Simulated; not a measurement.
# Se2Lu2F2, r2SCAN: a self-consistent calculation at fixed positions

Program: an electronic-structure code (development build), plane waves with its own PAW datasets. The cell is a known structure type with other elements put in, at an estimated volume, with no exact symmetry. It was generated, and needn't be a real material.

## Input

Lengths are in Å, energies in eV and positions fractional. Keys for the starting density, mixing and convergence are left out.

```yaml
crystal:
  lattice:
    - [4.08134867, -0.01707898, 0.03529007]
    - [-2.05546451, 3.61264369, 0.05354633]
    - [-1.97271119, 1.3797031, 8.1859407]
  atoms:
    - { symbol: Se, position: [0.419334, 0.629232, 0.161967] }
    - { symbol: Se, position: [0.568211, 0.406175, 0.803749] }
    - { symbol: Lu, position: [0.458906, 0.418377, 0.505497] }
    - { symbol: F, position: [0.161958, 0.929963, 0.441997] }
    - { symbol: F, position: [0.861366, 0.135181, 0.514424] }
    - { symbol: Lu, position: [0.969481, 0.927351, 0.030876] }
kpoints:
  mp_grid: { grid: [5, 5, 3], shift: [0.0, 0.0, 0.0] }
magnetization:
  spin_polarized: false
scf:
  occupations: { method: gaussian, width: 0.0103 }
  lower_state_search: "off"
hamiltonian:
  pseudopotentials: { kind: paw }
  xc: r2scan
basis:
  ecutwfc: 500
```

## Result

- Free energy: -42073.1614 eV per cell, -7012.1936 eV per atom (its zero depends on the PAW datasets)
- Energy extrapolated to zero smearing: -42073.1614 eV per cell
- Valence electrons: 96
- k-points at the start of the run: 38
- Spin: not polarised

Electrons near each atom are the smooth valence density's integral over a sphere (radii in Å: Se 1.40, Lu 1.40, F 0.96). The spheres may overlap, only waves up to 11 Å⁻¹ are summed, and the values aren't ionic charges.

| Atom | Electrons |
|---|---|
| Se 1 | 15.47 |
| Se 2 | 15.22 |
| Lu 3 | 23.12 |
| F 4 | 6.82 |
| F 5 | 6.78 |
| Lu 6 | 22.96 |

Long-wave Fourier components of the smooth valence density, as its integral over the cell times exp(-iG·r), in electrons:

| h k l | d, Å | Re | Im |
|---|---|---|---|
| 0 0 1 | 8.174 | -0.59 | -4.01 |
| 0 0 2 | 4.087 | 32.9 | -9.29 |
| 0 1 0 | 3.543 | -8.57 | -0.81 |
| 1 -1 -1 | 3.529 | -12.7 | 2.05 |
| 1 0 0 | 3.519 | -14.4 | -2.54 |
| 0 1 1 | 3.494 | 32.9 | 13.9 |
| 1 -1 0 | 3.418 | 44.5 | -8.04 |
| 1 0 -1 | 3.367 | 30.4 | 13.0 |
| 1 0 1 | 3.112 | 8.54 | 0.73 |
| 1 -1 -2 | 3.087 | 7.93 | 1.06 |
| 0 1 -1 | 3.052 | -0.74 | 27.5 |
| 0 1 2 | 2.961 | 27.9 | -3.55 |
| 1 -1 1 | 2.877 | 17.4 | 2.22 |
| 1 0 -2 | 2.822 | 18.6 | -0.31 |

This state isn't known to be the ground state.
